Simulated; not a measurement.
# Sc6RhTe2, a composed functional: a self-consistent calculation at fixed positions

Program: an electronic-structure code (development build), plane waves with its own PAW datasets. The cell is strained, with displaced atoms. It was generated, and needn't be a real material.

## Input

Lengths are in Å, energies in eV and positions fractional. Keys for the starting density, mixing and convergence are left out.

```yaml
crystal:
  lattice:
    - [3.710992, 6.691895, 0.013727]
    - [-3.910951, 6.807341, -0.071763]
    - [0.042511, -0.016662, 3.872252]
  atoms:
    - { symbol: Sc, position: [0.276101, 0.752153, 0.052956] }
    - { symbol: Sc, position: [0.715241, 0.011686, 0.935875] }
    - { symbol: Sc, position: [0.993455, 0.240192, 0.953616] }
    - { symbol: Sc, position: [0.641201, 0.368418, 0.535511] }
    - { symbol: Sc, position: [0.370451, 0.019501, 0.445339] }
    - { symbol: Sc, position: [0.014263, 0.55449, 0.533204] }
    - { symbol: Rh, position: [0.987783, 0.027396, 0.489469] }
    - { symbol: Te, position: [0.329157, 0.369377, 0.980592] }
    - { symbol: Te, position: [0.687469, 0.625574, 0.952744] }
kpoints:
  mp_grid: { grid: [2, 2, 3], shift: [0, 0, 0] }
magnetization:
  spin_polarized: false
scf:
  occupations: { method: fermi_dirac, width: 0.0395 }
hamiltonian:
  pseudopotentials: { kind: paw }
  xc: { exchange: pbe, correlation: pbe, exx: { coeff: 0.409 } }
basis:
  ecutwfc: 420
```

## Result

The hybrid ran on the mesh above. Its free energy and density were then corrected to a 3×3×5 mesh, by adding the change that a PBE run showed between the two meshes.

- Free energy: -33201.5402 eV per cell, -3689.0600 eV per atom (its zero depends on the PAW datasets)
- Valence electrons: 115
- k-points at the start of the run: 8
- Spin: not polarised

Electrons near each atom are the smooth valence density's integral over a sphere (radii in Å: Sc 1.40, Rh 1.40, Te 1.40). The spheres may overlap, only waves up to 11 Å⁻¹ are summed, and the values aren't ionic charges.

| Atom | Electrons |
|---|---|
| Sc 1 | 9.45 |
| Sc 2 | 9.40 |
| Sc 3 | 9.74 |
| Sc 4 | 9.59 |
| Sc 5 | 9.36 |
| Sc 6 | 9.47 |
| Rh 7 | 16.48 |
| Te 8 | 14.36 |
| Te 9 | 14.39 |

Long-wave Fourier components of the smooth valence density, as its integral over the cell times exp(-iG·r), in electrons:

| h k l | d, Å | Re | Im |
|---|---|---|---|
| 1 1 0 | 6.747 | 8.10 | -5.56 |
| 0 1 0 | 6.720 | 0.03 | -8.71 |
| 1 0 0 | 6.551 | 6.27 | 1.76 |
| 1 2 0 | 3.925 | 20.3 | -4.80 |
| 0 0 1 | 3.871 | 8.52 | 7.30 |
| 2 1 0 | 3.824 | 16.2 | -2.15 |
| 1 -1 0 | 3.809 | 11.4 | 2.25 |
| 0 1 -1 | 3.389 | -17.8 | 10.2 |
| 2 2 0 | 3.374 | 1.66 | -6.26 |
| 1 1 -1 | 3.370 | -6.76 | 4.60 |
| 0 2 0 | 3.360 | 14.6 | -4.89 |
| 1 0 1 | 3.355 | -23.5 | 0.58 |
| 1 1 1 | 3.346 | -9.71 | -0.70 |
| 0 1 1 | 3.321 | -10.8 | -1.29 |

This state isn't known to be the ground state.
